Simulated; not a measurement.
# Ge2Zn2S8Li4, r2SCAN: a self-consistent calculation at fixed positions

Program: an electronic-structure code (development build), plane waves with its own PAW datasets. The cell is a crystal's, with a point defect. It was generated, and needn't be a real material. It carries a charge of +2 e.

## Input

Lengths are in Å, energies in eV and positions fractional. Keys for the starting density, mixing and convergence are left out.

```yaml
crystal:
  lattice:
    - [6.107721, 0.098128, 0.090439]
    - [0.103055, 6.291075, -0.011869]
    - [0.019929, -0.015753, 7.553097]
  atoms:
    - { symbol: Ge, position: [0.780367, 0.266072, 0.994211] }
    - { symbol: Ge, position: [0.28358, 0.688152, 0.550226] }
    - { symbol: Zn, position: [0.361667, 0.190271, 0.759856] }
    - { symbol: S, position: [0.816249, 0.8265, 0.282127] }
    - { symbol: S, position: [0.163506, 0.33484, 0.993879] }
    - { symbol: S, position: [0.648519, 0.723137, 0.503627] }
    - { symbol: S, position: [0.664299, 0.184864, 0.80269] }
    - { symbol: Zn, position: [0.168034, 0.831809, 0.266428] }
    - { symbol: S, position: [0.73426, 0.649101, 0.002142] }
    - { symbol: S, position: [0.163864, 0.355998, 0.546696] }
    - { symbol: S, position: [0.668313, 0.18631, 0.293969] }
    - { symbol: S, position: [0.158609, 0.834114, 0.782253] }
    - { symbol: Li, position: [0.28267, 0.183109, 0.285655] }
    - { symbol: Li, position: [0.777203, 0.822001, 0.753028] }
    - { symbol: Li, position: [0.331222, 0.687886, 0.999314] }
    - { symbol: Li, position: [0.79513, 0.30536, 0.490854] }
kpoints:
  mp_grid: { grid: [3, 3, 3], shift: [0.5, 0.5, 0.5] }
magnetization:
  spin_polarized: false
scf:
  occupations: { method: fermi_dirac }
  lower_state_search: "off"
hamiltonian:
  pseudopotentials: { kind: paw }
  xc: r2scan
total_charge: 2
basis:
  ecutwfc: 500
```

## Result

- Free energy: -23337.0597 eV per cell, -1458.5662 eV per atom (its zero depends on the PAW datasets)
- Energy extrapolated to zero smearing: -23336.9708 eV per cell
- Valence electrons: 110
- k-points at the start of the run: 14
- Spin: not polarised

Electrons near each atom are the smooth valence density's integral over a sphere (radii in Å: Ge 1.40, Zn 1.40, S 1.32, Li 1.40). The spheres may overlap, only waves up to 11 Å⁻¹ are summed, and the values aren't ionic charges.

| Atom | Electrons |
|---|---|
| Ge 1 | 13.79 |
| Ge 2 | 13.29 |
| Zn 3 | 11.94 |
| S 4 | 5.39 |
| S 5 | 5.29 |
| S 6 | 5.48 |
| S 7 | 6.58 |
| Zn 8 | 11.32 |
| S 9 | 5.22 |
| S 10 | 5.40 |
| S 11 | 5.31 |
| S 12 | 5.45 |
| Li 13 | 2.91 |
| Li 14 | 3.31 |
| Li 15 | 2.99 |
| Li 16 | 3.45 |

Long-wave Fourier components of the smooth valence density, as the integral over the cell of the density times exp(-iG·r), in electrons:

| h k l | d, Å | Re | Im |
|---|---|---|---|
| 0 0 1 | 7.552 | 0.23 | 6.27 |
| 0 1 0 | 6.289 | 2.76 | -1.47 |
| 1 0 0 | 6.105 | -1.02 | -8.35 |
| 0 1 -1 | 4.843 | -10.7 | -16.9 |
| 0 1 1 | 4.822 | 13.0 | -23.1 |
| 1 0 1 | 4.789 | 10.5 | 8.48 |
| 1 0 -1 | 4.707 | -2.15 | 28.2 |
| 1 1 0 | 4.453 | 14.9 | 5.75 |
| 1 -1 0 | 4.311 | -16.3 | -6.01 |
| 1 1 1 | 3.852 | -2.69 | -14.3 |
| 1 1 -1 | 3.820 | 3.18 | 5.79 |
| 0 0 2 | 3.776 | 2.41 | 3.83 |
| 1 -1 1 | 3.769 | -2.96 | -4.45 |
| 1 -1 -1 | 3.719 | -0.57 | -8.68 |

This state isn't known to be the ground state.
